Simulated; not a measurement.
# Cu2F4, PBE: a self-consistent calculation at fixed positions

Program: an electronic-structure code (development build), plane waves with its own PAW datasets. The cell is strained, with displaced atoms. It was generated, and needn't be a real material.

## Input

Lengths are in Å, energies in eV and positions fractional. Keys for the starting density, mixing and convergence are left out.

```yaml
crystal:
  lattice:
    - [4.517253, 0.191421, 0.099747]
    - [0.189336, 4.601542, -0.034324]
    - [-0.307849, -0.041012, 3.210933]
  atoms:
    - { symbol: Cu, position: [0.989139, 0.992173, 0.992107] }
    - { symbol: Cu, position: [0.505257, 0.508513, 0.520215] }
    - { symbol: F, position: [0.298304, 0.305994, 0.068312] }
    - { symbol: F, position: [0.202169, 0.795246, 0.487505] }
    - { symbol: F, position: [0.649721, 0.700497, 0.945956] }
    - { symbol: F, position: [0.800178, 0.203641, 0.561445] }
kpoints:
  mp_grid: { grid: [4, 4, 6], shift: [0.5, 0.5, 0.5] }
magnetization:
  spin_polarized: false
scf:
  occupations: { method: fermi_dirac }
  lower_state_search: "off"
hamiltonian:
  pseudopotentials: { kind: paw }
  xc: pbe
basis:
  ecutwfc: 420
```

## Result

- Free energy: -16480.9148 eV per cell, -2746.8191 eV per atom (its zero depends on the PAW datasets)
- Energy extrapolated to zero smearing: -16480.8464 eV per cell
- Valence electrons: 66
- k-points at the start of the run: 48
- Spin: not polarised

Electrons near each atom are the smooth valence density's integral over a sphere (radii in Å: Cu 1.40, F 0.96). The spheres may overlap, only waves up to 11 Å⁻¹ are summed, and the values aren't ionic charges.

| Atom | Electrons |
|---|---|
| Cu 1 | 18.70 |
| Cu 2 | 19.68 |
| F 3 | 6.69 |
| F 4 | 6.74 |
| F 5 | 6.76 |
| F 6 | 6.74 |

Long-wave Fourier components of the smooth valence density, as its integral over the cell times exp(-iG·r), in electrons:

| h k l | d, Å | Re | Im |
|---|---|---|---|
| 0 1 0 | 4.589 | -0.51 | 1.76 |
| 1 0 0 | 4.495 | -1.80 | 0.68 |
| 1 1 0 | 3.351 | 33.4 | -0.71 |
| 0 0 1 | 3.217 | -0.20 | 3.83 |
| 1 -1 0 | 3.087 | 30.8 | 2.68 |
| 1 0 -1 | 2.710 | 25.8 | 1.26 |
| 0 1 -1 | 2.656 | 22.8 | 0.21 |
| 0 1 1 | 2.612 | 19.6 | -0.58 |
| 1 0 1 | 2.531 | 14.0 | -0.61 |
| 1 1 -1 | 2.402 | -17.5 | -2.64 |
| 0 2 0 | 2.294 | 10.2 | 0.11 |
| 1 -1 -1 | 2.270 | 17.0 | 0.95 |
| 2 0 0 | 2.248 | 12.4 | -0.73 |
| 1 1 1 | 2.247 | -11.8 | 5.73 |

This state isn't known to be the ground state.
